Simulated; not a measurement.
# NdPbAl2Ru2, a composed functional +U: a self-consistent calculation at fixed positions

Program: an electronic-structure code (development build), plane waves with its own PAW datasets. The cell is a known structure type with other elements put in, at an estimated volume. It was generated, and needn't be a real material.

## Input

Lengths are in Å, energies in eV and positions fractional. Keys for the starting density, mixing and convergence are left out.

```yaml
crystal:
  lattice:
    - [4.596287, 0.0, 0.0]
    - [0.0, 4.596287, 0.0]
    - [0.0, 0.0, 6.180016]
  atoms:
    - { symbol: Nd, position: [0.0, 0.0, 0.5] }
    - { symbol: Pb, position: [0.0, 0.0, 0.0] }
    - { symbol: Al, position: [0.5, 0.5, 0.2537] }
    - { symbol: Al, position: [0.5, 0.5, 0.7463] }
    - { symbol: Ru, position: [0.0, 0.5, 0.0] }
    - { symbol: Ru, position: [0.5, 0.0, 0.0] }
kpoints:
  mp_grid: { grid: [4, 4, 3], shift: [0.0, 0.0, 0.0] }
magnetization:
  spin_polarized: false
scf:
  occupations: { method: tetrahedron }
hamiltonian:
  pseudopotentials: { kind: paw }
  xc: { exchange: pbe, correlation: pbe }
  hubbard:
    projectors: all-electron-ortho-atomic
    sites: [{ species: Nd, l: f, u_eff: 3.4 }]
basis:
  ecutwfc: 420
```

## Result

- Free energy: -32062.3179 eV per cell, -5343.7196 eV per atom (its zero depends on the PAW datasets)
- Valence electrons: 66
- k-points at the start of the run: 26 (the crystal's symmetry wasn't imposed)
- Spin: not polarised

Electrons near each atom are the smooth valence density's integral over a sphere (radii in Å: Nd 1.40, Pb 1.40, Al 1.40, Ru 1.40). The spheres may overlap, only waves up to 11 Å⁻¹ are summed, and the values aren't ionic charges.

| Atom | Electrons |
|---|---|
| Nd 1 | 11.49 |
| Pb 2 | 13.15 |
| Al 3 | 1.92 |
| Al 4 | 1.92 |
| Ru 5 | 15.54 |
| Ru 6 | 15.54 |

Eigenvalues of the Hubbard occupation matrices (for one spin):

- Nd 1 4f: 0.00 0.00 0.01 0.01 0.01 0.80 0.98

Long-wave Fourier components of the smooth valence density, as its integral over the cell times exp(-iG·r), in electrons:

| h k l | d, Å | Re | Im |
|---|---|---|---|
| 0 0 1 | 6.180 | 28.7 | 0.00 |
| 0 1 0 | 4.596 | 17.1 | 0.00 |
| 1 0 0 | 4.596 | 17.1 | 0.00 |
| 0 1 1 | 3.688 | 0.89 | 0.00 |
| 0 1 -1 | 3.688 | 0.89 | 0.00 |
| 1 0 1 | 3.688 | 0.89 | 0.00 |
| 1 0 -1 | 3.688 | 0.89 | 0.00 |
| 1 1 0 | 3.250 | -4.27 | 0.00 |
| 1 -1 0 | 3.250 | -4.26 | 0.00 |
| 0 0 2 | 3.090 | 33.1 | 0.00 |
| 1 1 1 | 2.877 | -17.8 | 0.00 |
| 1 1 -1 | 2.877 | -17.8 | 0.00 |
| 1 -1 1 | 2.877 | -17.8 | 0.00 |
| 1 -1 -1 | 2.877 | -17.8 | 0.00 |

This state isn't known to be the ground state.
